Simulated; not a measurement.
# SnGdLi2S4, PBE: a self-consistent calculation at fixed positions

Program: an electronic-structure code (development build), plane waves with its own PAW datasets. The cell is a known structure type with other elements put in, at an estimated volume. It was generated, and needn't be a real material.

## Input

Lengths are in Å, energies in eV and positions fractional. Keys for the starting density, mixing and convergence are left out.

```yaml
crystal:
  lattice:
    - [-3.32006098, 3.32006098, 3.94777651]
    - [3.32006098, -3.32006098, 3.94777651]
    - [3.32006098, 3.32006098, -3.94777651]
  atoms:
    - { symbol: Sn, position: [0.0, 0.0, 0.0] }
    - { symbol: Gd, position: [0.5, 0.5, 0.0] }
    - { symbol: Li, position: [0.25, 0.75, 0.5] }
    - { symbol: Li, position: [0.75, 0.25, 0.5] }
    - { symbol: S, position: [0.03526, 0.03526, 0.4132] }
    - { symbol: S, position: [0.96474, 0.37794, 0.0] }
    - { symbol: S, position: [0.62206, 0.62206, 0.5868] }
    - { symbol: S, position: [0.37794, 0.96474, 0.0] }
kpoints:
  mp_grid: { grid: [4, 4, 4], shift: [0.0, 0.0, 0.0] }
magnetization:
  spin_polarized: true
scf:
  occupations: { method: tetrahedron }
hamiltonian:
  pseudopotentials: { kind: paw }
  xc: pbe
total_charge: -2
basis:
  ecutwfc: 420
```

## Result

- Free energy: -19365.1825 eV per cell, -2420.6478 eV per atom (its zero depends on the PAW datasets)
- Valence electrons: 64
- k-points at the start of the run: 13
- Spin: collinear
- Total spin moment of the cell: about 7.5 μB

Electrons near each atom are the smooth valence density's integral over a sphere (radii in Å: Sn 1.40, Gd 1.40, Li 1.40, S 1.32). The spheres may overlap, only waves up to 11 Å⁻¹ are summed, and the values aren't ionic charges. The spin moments are the program's own, from other spheres that don't overlap.

| Atom | Electrons | Spin moment, μB |
|---|---|---|
| Sn 1 | 12.74 | 0.01 |
| Gd 2 | 15.82 | 6.91 |
| Li 3 | 2.91 | 0.01 |
| Li 4 | 2.91 | 0.01 |
| S 5 | 5.51 | 0.00 |
| S 6 | 5.51 | 0.00 |
| S 7 | 5.51 | 0.00 |
| S 8 | 5.51 | 0.00 |

Long-wave Fourier components of the smooth valence density, as its integral over the cell times exp(-iG·r), in electrons:

| h k l | d, Å | Re | Im |
|---|---|---|---|
| 0 1 0 | 5.082 | -0.83 | 0.00 |
| 0 1 -1 | 5.082 | -0.83 | 0.00 |
| 1 0 0 | 5.082 | -0.83 | 0.00 |
| 1 0 -1 | 5.082 | -0.83 | 0.00 |
| 0 0 1 | 4.695 | 21.4 | 0.00 |
| 1 -1 0 | 4.695 | 21.4 | 0.00 |
| 1 1 -1 | 3.948 | 9.83 | 0.00 |
| 1 -1 1 | 3.320 | 13.3 | 0.00 |
| 1 -1 -1 | 3.320 | 13.3 | 0.00 |
| 0 2 -1 | 3.022 | 22.1 | 8.48 |
| 1 1 0 | 3.022 | 22.1 | -8.48 |
| 1 1 -2 | 3.022 | 22.1 | -8.48 |
| 2 0 -1 | 3.022 | 22.1 | 8.48 |
| 0 1 1 | 2.780 | -3.21 | -4.10 |

This state isn't known to be the ground state.
